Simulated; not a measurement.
# Co2VGa, HSE06: a self-consistent calculation at fixed positions

Program: an electronic-structure code (development build), plane waves with its own PAW datasets. The cell matches entry 1524871 of the Crystallography Open Database, at 1.048 times its volume per atom.

## Input

Lengths are in Å, energies in eV and positions fractional. Keys for the starting density, mixing and convergence are left out.

```yaml
crystal:
  lattice:
    - [0.0, 2.93674297, 2.93674297]
    - [2.93674297, 0.0, 2.93674297]
    - [2.93674297, 2.93674297, 0.0]
  atoms:
    - { symbol: Co, position: [0.25, 0.25, 0.25], spin: 3.0 }
    - { symbol: Co, position: [0.75, 0.75, 0.75], spin: -3.0 }
    - { symbol: V, position: [0.5, 0.5, 0.5], spin: 2.0 }
    - { symbol: Ga, position: [0.0, 0.0, 0.0] }
kpoints:
  mp_grid: { grid: [5, 5, 5], shift: [0, 0, 0] }
magnetization:
  spin_polarized: true
scf:
  occupations: { method: fermi_dirac }
hamiltonian:
  pseudopotentials: { kind: paw }
  xc: hse06
basis:
  ecutwfc: 420
```

## Result

- Free energy: -16943.9374 eV per cell, -4235.9844 eV per atom (its zero depends on the PAW datasets)
- Energy extrapolated to zero smearing: -16943.9282 eV per cell
- Valence electrons: 60
- k-points at the start of the run: 10
- Spin: collinear
- Total spin moment of the cell: about 2.0 μB

Electrons near each atom are the smooth valence density's integral over a sphere (radii in Å: Co 1.39, V 1.40, Ga 1.40). The spheres may overlap, only waves up to 11 Å⁻¹ are summed, and the values aren't ionic charges. The spin moments are the program's own, from other spheres that don't overlap.

| Atom | Electrons | Spin moment, μB |
|---|---|---|
| Co 1 | 16.97 | 1.73 |
| Co 2 | 16.97 | 1.73 |
| V 3 | 12.46 | -1.09 |
| Ga 4 | 12.58 | 0.00 |

Long-wave Fourier components of the smooth valence density, as its integral over the cell times exp(-iG·r), in electrons:

| h k l | d, Å | Re | Im |
|---|---|---|---|
| 0 0 1 | 3.391 | 0.70 | 0.00 |
| 0 1 0 | 3.391 | 0.70 | 0.00 |
| 1 0 0 | 3.391 | 0.70 | 0.00 |
| 1 1 1 | 3.391 | 0.70 | 0.00 |
| 0 1 1 | 2.937 | -7.81 | 0.00 |
| 1 0 1 | 2.937 | -7.81 | 0.00 |
| 1 1 0 | 2.937 | -7.81 | 0.00 |
| 0 1 -1 | 2.077 | 32.7 | 0.00 |
| 1 0 -1 | 2.077 | 32.7 | 0.00 |
| 1 1 2 | 2.077 | 32.7 | 0.00 |
| 1 2 1 | 2.077 | 32.7 | 0.00 |
| 1 -1 0 | 2.077 | 32.7 | 0.00 |
| 2 1 1 | 2.077 | 32.7 | 0.00 |
| 0 1 2 | 1.771 | 1.47 | 0.00 |

This state isn't known to be the ground state.
